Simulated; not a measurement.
# C2Pd2, a composed functional: a self-consistent calculation at fixed positions

Program: an electronic-structure code (development build), plane waves with its own PAW datasets. The cell is a known structure type with other elements put in, at an estimated volume. It was generated, and needn't be a real material.

## Input

Lengths are in Å, energies in eV and positions fractional. Keys for the starting density, mixing and convergence are left out.

```yaml
crystal:
  lattice:
    - [2.982664, 0.0, 0.0]
    - [0.0, 2.982664, 0.0]
    - [0.0, 0.0, 5.24435252]
  atoms:
    - { symbol: C, position: [0.0, 0.0, 0.25], spin: 0.0 }
    - { symbol: C, position: [0.0, 0.0, 0.75], spin: 0.0 }
    - { symbol: Pd, position: [0.5, 0.0, 0.0], spin: 1.0 }
    - { symbol: Pd, position: [0.0, 0.5, 0.5], spin: -1.0 }
kpoints:
  mp_grid: { grid: [6, 6, 4], shift: [0, 0, 0] }
magnetization:
  spin_polarized: true
scf:
  occupations: { method: gaussian, width: 0.0507 }
hamiltonian:
  pseudopotentials: { kind: paw }
  xc:
    exchange: pbe
    correlation: pbe
    exx: { coeff: 0.328, omega: 0.132 }
basis:
  ecutwfc: 420
```

## Result

- Free energy: -14446.7591 eV per cell, -3611.6898 eV per atom (its zero depends on the PAW datasets)
- Energy extrapolated to zero smearing: -14446.7590 eV per cell
- Valence electrons: 44
- k-points at the start of the run: 48
- Spin: collinear
- Total spin moment of the cell: about -0.2 μB

Electrons near each atom are the smooth valence density's integral over a sphere (radii in Å: C 1.06, Pd 1.40). The spheres may overlap, only waves up to 11 Å⁻¹ are summed, and the values aren't ionic charges. The spin moments are the program's own, from other spheres that don't overlap.

| Atom | Electrons | Spin moment, μB |
|---|---|---|
| C 1 | 3.87 | -0.04 |
| C 2 | 3.87 | -0.04 |
| Pd 3 | 18.03 | -0.03 |
| Pd 4 | 18.03 | -0.04 |

Long-wave Fourier components of the smooth valence density, as its integral over the cell times exp(-iG·r), in electrons:

| h k l | d, Å | Re | Im |
|---|---|---|---|
| 0 1 0 | 2.983 | 4.42 | 0.00 |
| 1 0 0 | 2.983 | 4.42 | 0.00 |
| 0 0 2 | 2.622 | 16.8 | 0.00 |
| 0 1 1 | 2.593 | 20.3 | 0.00 |
| 0 1 -1 | 2.593 | 20.3 | 0.00 |
| 1 0 1 | 2.593 | -20.3 | 0.00 |
| 1 0 -1 | 2.593 | -20.3 | 0.00 |
| 1 1 0 | 2.109 | -13.3 | 0.00 |
| 1 -1 0 | 2.109 | -13.3 | 0.00 |
| 0 1 2 | 1.969 | -2.13 | 0.00 |
| 0 1 -2 | 1.969 | -2.13 | 0.00 |
| 1 0 2 | 1.969 | -2.13 | 0.00 |
| 1 0 -2 | 1.969 | -2.13 | 0.00 |
| 1 1 2 | 1.643 | -11.6 | 0.00 |

This state isn't known to be the ground state.
